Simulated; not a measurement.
# Co2La2Ge2, PBE: a self-consistent calculation at fixed positions

Program: an electronic-structure code (development build), plane waves with its own PAW datasets. The cell matches entry 1528194 of the Crystallography Open Database, at 1.036 times its volume per atom.

## Input

Lengths are in Å, energies in eV and positions fractional. Keys for the starting density, mixing and convergence are left out.

```yaml
crystal:
  lattice:
    - [4.2442, 0.0, 0.0]
    - [0.0, 4.2442, 0.0]
    - [0.0, 0.0, 7.112121]
  atoms:
    - { symbol: Co, position: [0.0, 0.0, 0.0] }
    - { symbol: Co, position: [0.5, 0.5, 0.0] }
    - { symbol: La, position: [0.0, 0.5, 0.33] }
    - { symbol: La, position: [0.5, 0.0, 0.67] }
    - { symbol: Ge, position: [0.0, 0.5, 0.83] }
    - { symbol: Ge, position: [0.5, 0.0, 0.17] }
kpoints:
  mp_grid: { grid: [4, 4, 3], shift: [0.0, 0.0, 0.0] }
magnetization:
  spin_polarized: false
scf:
  occupations: { method: fermi_dirac }
  lower_state_search: "off"
hamiltonian:
  pseudopotentials: { kind: paw }
  xc: pbe
basis:
  ecutwfc: 420
```

## Result

- Free energy: -31345.8487 eV per cell, -5224.3081 eV per atom (its zero depends on the PAW datasets)
- Energy extrapolated to zero smearing: -31345.7363 eV per cell
- Valence electrons: 84
- k-points at the start of the run: 12
- Spin: not polarised

Electrons near each atom are the smooth valence density's integral over a sphere (radii in Å: Co 1.39, La 1.40, Ge 1.40). The spheres may overlap, only waves up to 11 Å⁻¹ are summed, and the values aren't ionic charges.

| Atom | Electrons |
|---|---|
| Co 1 | 16.75 |
| Co 2 | 16.75 |
| La 3 | 8.22 |
| La 4 | 8.22 |
| Ge 5 | 13.22 |
| Ge 6 | 13.22 |

Long-wave Fourier components of the smooth valence density, as its integral over the cell times exp(-iG·r), in electrons:

| h k l | d, Å | Re | Im |
|---|---|---|---|
| 0 0 1 | 7.112 | 36.0 | 0.00 |
| 0 1 1 | 3.645 | 0.00 | -9.45 |
| 0 1 -1 | 3.645 | 0.00 | 9.45 |
| 1 0 1 | 3.645 | 0.00 | 9.45 |
| 1 0 -1 | 3.645 | 0.00 | -9.45 |
| 0 0 2 | 3.556 | 10.0 | 0.00 |
| 1 1 0 | 3.001 | -2.04 | 0.00 |
| 1 -1 0 | 3.001 | -2.04 | 0.00 |
| 1 1 1 | 2.765 | 18.6 | 0.00 |
| 1 1 -1 | 2.765 | 18.6 | 0.00 |
| 1 -1 1 | 2.765 | 18.6 | 0.00 |
| 1 -1 -1 | 2.765 | 18.6 | 0.00 |
| 0 1 2 | 2.726 | 0.00 | -20.9 |
| 0 1 -2 | 2.726 | 0.00 | 20.9 |

This state isn't known to be the ground state.
